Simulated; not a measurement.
# Tb4Sn2Pd4, PBE: a self-consistent calculation at fixed positions

Program: an electronic-structure code (development build), plane waves with its own PAW datasets. The cell is a known structure type with other elements put in, at an estimated volume. It was generated, and needn't be a real material.

## Input

Lengths are in Å, energies in eV and positions fractional. Keys for the starting density, mixing and convergence are left out.

```yaml
crystal:
  lattice:
    - [7.61560593, 0.0, 0.0]
    - [0.0, 7.61560593, 0.0]
    - [0.0, 0.0, 3.57764295]
  atoms:
    - { symbol: Tb, position: [0.1727, 0.6727, 0.5], spin: 6.0 }
    - { symbol: Tb, position: [0.3273, 0.1727, 0.5], spin: -6.0 }
    - { symbol: Tb, position: [0.8273, 0.3273, 0.5], spin: 6.0 }
    - { symbol: Tb, position: [0.6727, 0.8273, 0.5], spin: -6.0 }
    - { symbol: Sn, position: [0.0, 0.0, 0.0], spin: 0.0 }
    - { symbol: Sn, position: [0.5, 0.5, 0.0], spin: 0.0 }
    - { symbol: Pd, position: [0.3749, 0.8749, 0.0], spin: 1.0 }
    - { symbol: Pd, position: [0.1251, 0.3749, 0.0], spin: -1.0 }
    - { symbol: Pd, position: [0.6251, 0.1251, 0.0], spin: 1.0 }
    - { symbol: Pd, position: [0.8749, 0.6251, 0.0], spin: -1.0 }
kpoints:
  mp_grid: { grid: [3, 3, 5], shift: [0.5, 0.5, 0.0] }
magnetization:
  spin_polarized: true
scf:
  occupations: { method: gaussian, width: 0.0319 }
hamiltonian:
  pseudopotentials: { kind: paw }
  xc: pbe
basis:
  ecutwfc: 420
```

## Result

- Free energy: -79722.9827 eV per cell, -7972.2983 eV per atom (its zero depends on the PAW datasets)
- Energy extrapolated to zero smearing: -79722.9791 eV per cell
- Valence electrons: 176
- k-points at the start of the run: 23 (the crystal's symmetry wasn't imposed)
- Spin: collinear
- Total spin moment of the cell: about 0.0 μB

Electrons near each atom are the smooth valence density's integral over a sphere (radii in Å: Tb 1.40, Sn 1.40, Pd 1.40). The spheres may overlap, only waves up to 11 Å⁻¹ are summed, and the values aren't ionic charges. The spin moments are the program's own, from other spheres that don't overlap.

| Atom | Electrons | Spin moment, μB |
|---|---|---|
| Tb 1 | 16.88 | 5.85 |
| Tb 2 | 16.88 | -5.85 |
| Tb 3 | 16.88 | 5.85 |
| Tb 4 | 16.88 | -5.85 |
| Sn 5 | 12.30 | 0.00 |
| Sn 6 | 12.30 | 0.00 |
| Pd 7 | 17.47 | 0.00 |
| Pd 8 | 17.47 | 0.00 |
| Pd 9 | 17.47 | 0.00 |
| Pd 10 | 17.47 | 0.00 |

Long-wave Fourier components of the smooth valence density, as its integral over the cell times exp(-iG·r), in electrons:

| h k l | d, Å | Re | Im |
|---|---|---|---|
| 1 1 0 | 5.385 | -21.9 | 0.00 |
| 1 -1 0 | 5.385 | -21.9 | 0.00 |
| 0 2 0 | 3.808 | -11.1 | 0.00 |
| 2 0 0 | 3.808 | -11.1 | 0.00 |
| 0 0 1 | 3.578 | 19.4 | 0.00 |
| 1 2 0 | 3.406 | -0.75 | 0.00 |
| 1 -2 0 | 3.406 | 0.75 | 0.00 |
| 2 1 0 | 3.406 | 0.75 | 0.00 |
| 2 -1 0 | 3.406 | -0.75 | 0.00 |
| 1 1 1 | 2.980 | 3.03 | 0.00 |
| 1 1 -1 | 2.980 | 3.04 | 0.00 |
| 1 -1 1 | 2.980 | 3.04 | 0.00 |
| 1 -1 -1 | 2.980 | 3.03 | 0.00 |
| 2 2 0 | 2.692 | 28.2 | 0.00 |

This state isn't known to be the ground state. An open f shell has many self-consistent states, and a run often ends in a higher one.
